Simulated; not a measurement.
# Ti2N2Br2, HSE06: a self-consistent calculation at fixed positions

Program: an electronic-structure code (development build), plane waves with its own PAW datasets. The cell is strained, with displaced atoms. It was generated, and needn't be a real material.

## Input

Lengths are in Å, energies in eV and positions fractional. Keys for the starting density, mixing and convergence are left out.

```yaml
crystal:
  lattice:
    - [4.016327, 0.000263, -0.008963]
    - [0.000225, 3.292431, -0.003065]
    - [-0.019017, -0.007624, 8.320543]
  atoms:
    - { symbol: Ti, position: [0.001007, 0.510751, 0.068045], spin: 1.0 }
    - { symbol: Ti, position: [0.488193, 0.002059, 0.918697], spin: 1.0 }
    - { symbol: "N", position: [0.036802, 0.040861, 0.960174] }
    - { symbol: "N", position: [0.50001, 0.453242, 0.043611] }
    - { symbol: Br, position: [0.00932, 0.967186, 0.333108] }
    - { symbol: Br, position: [0.495397, 0.535937, 0.669907] }
kpoints:
  mp_grid: { grid: [3, 3, 1], shift: [0, 0, 0] }
magnetization:
  spin_polarized: true
scf:
  occupations: { method: fermi_dirac }
hamiltonian:
  pseudopotentials: { kind: paw }
  xc: hse06
basis:
  ecutwfc: 420
```

## Result

The hybrid ran on the mesh above. Its free energy and density were then corrected to a 5×6×2 mesh, by adding the change that a PBE run showed between the two meshes.

- Free energy: -11343.6651 eV per cell, -1890.6109 eV per atom (its zero depends on the PAW datasets)
- Valence electrons: 48
- k-points at the start of the run: 5
- Spin: collinear, with every site's spin moment under 0.01 μB

Electrons near each atom are the smooth valence density's integral over a sphere (radii in Å: Ti 1.40, N 1.02, Br 1.40). The spheres may overlap, only waves up to 11 Å⁻¹ are summed, and the values aren't ionic charges.

| Atom | Electrons |
|---|---|
| Ti 1 | 11.82 |
| Ti 2 | 11.85 |
| N 3 | 5.22 |
| N 4 | 5.12 |
| Br 5 | 6.08 |
| Br 6 | 6.11 |

Long-wave Fourier components of the smooth valence density, as the integral over the cell of the density times exp(-iG·r), in electrons:

| h k l | d, Å | Re | Im |
|---|---|---|---|
| 0 0 1 | 8.320 | 22.6 | 0.72 |
| 0 0 2 | 4.160 | 12.9 | 0.83 |
| 1 0 0 | 4.016 | -0.11 | -2.05 |
| 1 0 -1 | 3.623 | -0.25 | 10.6 |
| 1 0 1 | 3.611 | 0.58 | -13.2 |
| 0 1 0 | 3.292 | 0.09 | -0.18 |
| 0 1 -1 | 3.063 | -0.38 | -5.31 |
| 0 1 1 | 3.059 | -0.10 | 1.03 |
| 1 0 -2 | 2.896 | 0.17 | 2.53 |
| 1 0 2 | 2.883 | 1.92 | -4.29 |
| 0 0 3 | 2.773 | 11.9 | -0.01 |
| 0 1 -2 | 2.584 | -0.99 | -18.1 |
| 0 1 2 | 2.579 | -0.33 | 14.6 |
| 1 1 0 | 2.546 | -2.97 | -0.59 |

This state isn't known to be the ground state. A hybrid can settle in a wrong state on a partly filled d or f shell, so these values are doubtful.
